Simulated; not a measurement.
# Ni12C4, r2SCAN: a self-consistent calculation at fixed positions

Program: an electronic-structure code (development build), plane waves with its own PAW datasets. The cell matches entry 1563177 of the Crystallography Open Database, at 1.050 times its volume per atom.

## Input

Lengths are in Å, energies in eV and positions fractional. Keys for the starting density, mixing and convergence are left out.

```yaml
crystal:
  lattice:
    - [4.59337734, 0.0, 0.0]
    - [0.0, 5.89557949, 0.0]
    - [0.0, 0.0, 4.0740818]
  atoms:
    - { symbol: Ni, position: [0.5263, 0.75, 0.1378] }
    - { symbol: Ni, position: [0.9737, 0.25, 0.6378] }
    - { symbol: Ni, position: [0.0263, 0.75, 0.3622] }
    - { symbol: Ni, position: [0.4737, 0.25, 0.8622] }
    - { symbol: Ni, position: [0.3182, 0.4397, 0.3372] }
    - { symbol: Ni, position: [0.1818, 0.5603, 0.8372] }
    - { symbol: Ni, position: [0.8182, 0.0603, 0.1628] }
    - { symbol: Ni, position: [0.6818, 0.9397, 0.6628] }
    - { symbol: Ni, position: [0.6818, 0.5603, 0.6628] }
    - { symbol: Ni, position: [0.8182, 0.4397, 0.1628] }
    - { symbol: Ni, position: [0.1818, 0.9397, 0.8372] }
    - { symbol: Ni, position: [0.3182, 0.0603, 0.3372] }
    - { symbol: C, position: [0.379, 0.75, 0.548] }
    - { symbol: C, position: [0.121, 0.25, 0.048] }
    - { symbol: C, position: [0.879, 0.75, 0.952] }
    - { symbol: C, position: [0.621, 0.25, 0.452] }
kpoints:
  mp_grid: { grid: [4, 3, 5], shift: [0.0, 0.5, 0.5] }
magnetization:
  spin_polarized: false
scf:
  occupations: { method: fermi_dirac }
  lower_state_search: "off"
hamiltonian:
  pseudopotentials: { kind: paw }
  xc: r2scan
basis:
  ecutwfc: 500
```

## Result

- Free energy: -71137.6257 eV per cell, -4446.1016 eV per atom (its zero depends on the PAW datasets)
- Energy extrapolated to zero smearing: -71137.5224 eV per cell
- Valence electrons: 232
- k-points at the start of the run: 18
- Spin: not polarised

Electrons near each atom are the smooth valence density's integral over a sphere (radii in Å: Ni 1.38, C 1.06). The spheres may overlap, only waves up to 11 Å⁻¹ are summed, and the values aren't ionic charges.

| Atom | Electrons |
|---|---|
| Ni 1 | 19.60 |
| Ni 2 | 19.60 |
| Ni 3 | 19.60 |
| Ni 4 | 19.60 |
| Ni 5 | 19.61 |
| Ni 6 | 19.61 |
| Ni 7 | 19.61 |
| Ni 8 | 19.61 |
| Ni 9 | 19.61 |
| Ni 10 | 19.61 |
| Ni 11 | 19.61 |
| Ni 12 | 19.61 |
| C 13 | 4.70 |
| C 14 | 4.70 |
| C 15 | 4.70 |
| C 16 | 4.70 |

Long-wave Fourier components of the smooth valence density, as the integral over the cell of the density times exp(-iG·r), in electrons:

| h k l | d, Å | Re | Im |
|---|---|---|---|
| 0 1 1 | 3.352 | 4.44 | 0.00 |
| 0 1 -1 | 3.352 | -4.44 | 0.00 |
| 1 0 1 | 3.048 | -4.91 | 0.00 |
| 1 0 -1 | 3.048 | -4.91 | 0.00 |
| 0 2 0 | 2.948 | 15.5 | 0.00 |
| 1 1 1 | 2.708 | 7.25 | 0.00 |
| 1 1 -1 | 2.708 | 7.25 | 0.00 |
| 1 -1 1 | 2.708 | -7.25 | 0.00 |
| 1 -1 -1 | 2.708 | -7.25 | 0.00 |
| 2 0 0 | 2.297 | -16.6 | 0.00 |
| 2 1 0 | 2.140 | 33.6 | 0.00 |
| 2 -1 0 | 2.140 | -33.6 | 0.00 |
| 1 2 1 | 2.119 | 37.9 | 0.00 |
| 1 2 -1 | 2.119 | 37.9 | 0.00 |

This state isn't known to be the ground state. Spin polarisation was switched off, and a magnetic state may lie much lower.
